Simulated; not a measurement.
# AgSb2F12, r2SCAN: a self-consistent calculation at fixed positions

Program: an electronic-structure code (development build), plane waves with its own PAW datasets. The cell is a slab in vacuum. It was generated, and needn't be a real material.

## Input

Lengths are in Å, energies in eV and positions fractional. Keys for the starting density, mixing and convergence are left out.

```yaml
crystal:
  lattice:
    - [5.498716, 0.0, 0.0]
    - [-1.174934, -9.46487, 0.0]
    - [0.0, 0.0, 18.41462836]
  atoms:
    - { symbol: Ag, position: [0.897732, 0.447752, 0.4646073] }
    - { symbol: Sb, position: [0.89057, 0.051833, 0.58401143] }
    - { symbol: Sb, position: [0.404035, 0.577675, 0.58148762] }
    - { symbol: F, position: [0.377438, 0.174909, 0.43812449] }
    - { symbol: F, position: [0.324136, 0.675814, 0.4888806] }
    - { symbol: F, position: [0.201529, 0.165558, 0.60753191] }
    - { symbol: F, position: [0.119389, 0.458529, 0.55329027] }
    - { symbol: F, position: [0.592002, 0.96804, 0.56679139] }
    - { symbol: F, position: [0.718357, 0.68385, 0.59625033] }
    - { symbol: F, position: [0.041408, 0.937932, 0.5275264] }
    - { symbol: F, position: [0.675003, 0.937444, 0.39246809] }
    - { symbol: F, position: [0.174588, 0.414519, 0.40745791] }
    - { symbol: F, position: [0.515534, 0.444675, 0.52873843] }
    - { symbol: F, position: [0.865697, 0.174387, 0.49453236] }
    - { symbol: F, position: [0.819802, 0.676767, 0.42063407] }
kpoints:
  mp_grid: { grid: [4, 2, 1], shift: [0.5, 0.5, 0.0] }
magnetization:
  spin_polarized: false
scf:
  occupations: { method: fermi_dirac }
hamiltonian:
  pseudopotentials: { kind: paw }
  xc: r2scan
basis:
  ecutwfc: 500
```

## Result

- Free energy: -30300.6875 eV per cell, -2020.0458 eV per atom (its zero depends on the PAW datasets)
- Energy extrapolated to zero smearing: -30300.3461 eV per cell
- Valence electrons: 133
- k-points at the start of the run: 4
- Spin: not polarised

Electrons near each atom are the smooth valence density's integral over a sphere (radii in Å: Ag 1.40, Sb 1.40, F 0.96). The spheres may overlap, only waves up to 11 Å⁻¹ are summed, and the values aren't ionic charges.

| Atom | Electrons |
|---|---|
| Ag 1 | 17.87 |
| Sb 2 | 14.04 |
| Sb 3 | 13.94 |
| F 4 | 6.37 |
| F 5 | 6.66 |
| F 6 | 6.68 |
| F 7 | 6.81 |
| F 8 | 6.79 |
| F 9 | 6.73 |
| F 10 | 6.78 |
| F 11 | 6.32 |
| F 12 | 6.58 |
| F 13 | 6.84 |
| F 14 | 6.66 |
| F 15 | 6.43 |

Long-wave Fourier components of the smooth valence density, as the integral over the cell of the density times exp(-iG·r), in electrons:

| h k l | d, Å | Re | Im |
|---|---|---|---|
| 0 0 1 | 18.415 | -119 | 11.0 |
| 0 1 0 | 9.465 | -14.7 | -4.18 |
| 0 0 2 | 9.207 | 83.3 | -17.8 |
| 0 1 1 | 8.418 | 13.6 | 9.29 |
| 0 1 -1 | 8.418 | 16.5 | -0.53 |
| 0 1 2 | 6.600 | -12.3 | -13.9 |
| 0 1 -2 | 6.600 | -18.9 | 4.12 |
| 0 0 3 | 6.138 | -38.1 | 18.4 |
| 1 0 0 | 5.457 | 11.7 | 8.88 |
| 1 0 1 | 5.232 | -8.07 | -10.5 |
| 1 0 -1 | 5.232 | -14.8 | -5.36 |
| 0 1 3 | 5.150 | 9.70 | 17.1 |
| 0 1 -3 | 5.150 | 20.7 | -6.17 |
| 1 -1 0 | 5.002 | 11.7 | 28.6 |

This state isn't known to be the ground state.
